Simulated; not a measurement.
# Fe2Br2O2, PBEsol: a self-consistent calculation at fixed positions

Program: an electronic-structure code (development build), plane waves with its own PAW datasets. The cell is a known structure type with other elements put in, at an estimated volume. It was generated, and needn't be a real material.

## Input

Lengths are in Å, energies in eV and positions fractional. Keys for the starting density, mixing and convergence are left out.

```yaml
crystal:
  lattice:
    - [3.88281427, 0.0, 0.0]
    - [0.0, 8.13233823, 0.0]
    - [0.0, 0.0, 3.39181281]
  atoms:
    - { symbol: Fe, position: [0.25, 0.11568, 0.75] }
    - { symbol: Fe, position: [0.75, 0.88432, 0.25] }
    - { symbol: Br, position: [0.25, 0.33003, 0.25] }
    - { symbol: Br, position: [0.75, 0.66997, 0.75] }
    - { symbol: O, position: [0.25, 0.95168, 0.25] }
    - { symbol: O, position: [0.75, 0.04832, 0.75] }
kpoints:
  mp_grid: { grid: [5, 3, 5], shift: [0.5, 0.5, 0.0] }
magnetization:
  spin_polarized: false
scf:
  occupations: { method: fermi_dirac }
  lower_state_search: "off"
hamiltonian:
  pseudopotentials: { kind: paw }
  xc: pbesol
basis:
  ecutwfc: 420
```

## Result

- Free energy: -15490.4480 eV per cell, -2581.7413 eV per atom (its zero depends on the PAW datasets)
- Energy extrapolated to zero smearing: -15490.2689 eV per cell
- Valence electrons: 58
- k-points at the start of the run: 18
- Spin: not polarised

Electrons near each atom are the smooth valence density's integral over a sphere (radii in Å: Fe 1.40, Br 1.40, O 0.95). The spheres may overlap, only waves up to 11 Å⁻¹ are summed, and the values aren't ionic charges.

| Atom | Electrons |
|---|---|
| Fe 1 | 15.73 |
| Fe 2 | 15.73 |
| Br 3 | 6.06 |
| Br 4 | 6.06 |
| O 5 | 5.53 |
| O 6 | 5.53 |

Long-wave Fourier components of the smooth valence density, as its integral over the cell times exp(-iG·r), in electrons:

| h k l | d, Å | Re | Im |
|---|---|---|---|
| 0 1 0 | 8.132 | 27.6 | 0.00 |
| 0 2 0 | 4.066 | 6.66 | 0.00 |
| 1 1 0 | 3.504 | -19.6 | 0.00 |
| 1 -1 0 | 3.504 | 19.6 | 0.00 |
| 0 1 1 | 3.130 | 12.7 | 0.00 |
| 0 1 -1 | 3.130 | -12.7 | 0.00 |
| 1 2 0 | 2.808 | -12.8 | 0.00 |
| 1 -2 0 | 2.808 | 12.8 | 0.00 |
| 0 3 0 | 2.711 | -2.70 | 0.00 |
| 0 2 1 | 2.605 | 28.6 | 0.00 |
| 0 2 -1 | 2.605 | -28.6 | 0.00 |
| 1 0 1 | 2.554 | 8.83 | 0.00 |
| 1 0 -1 | 2.554 | -8.83 | 0.00 |
| 1 1 1 | 2.437 | 9.35 | 0.00 |

This state isn't known to be the ground state.
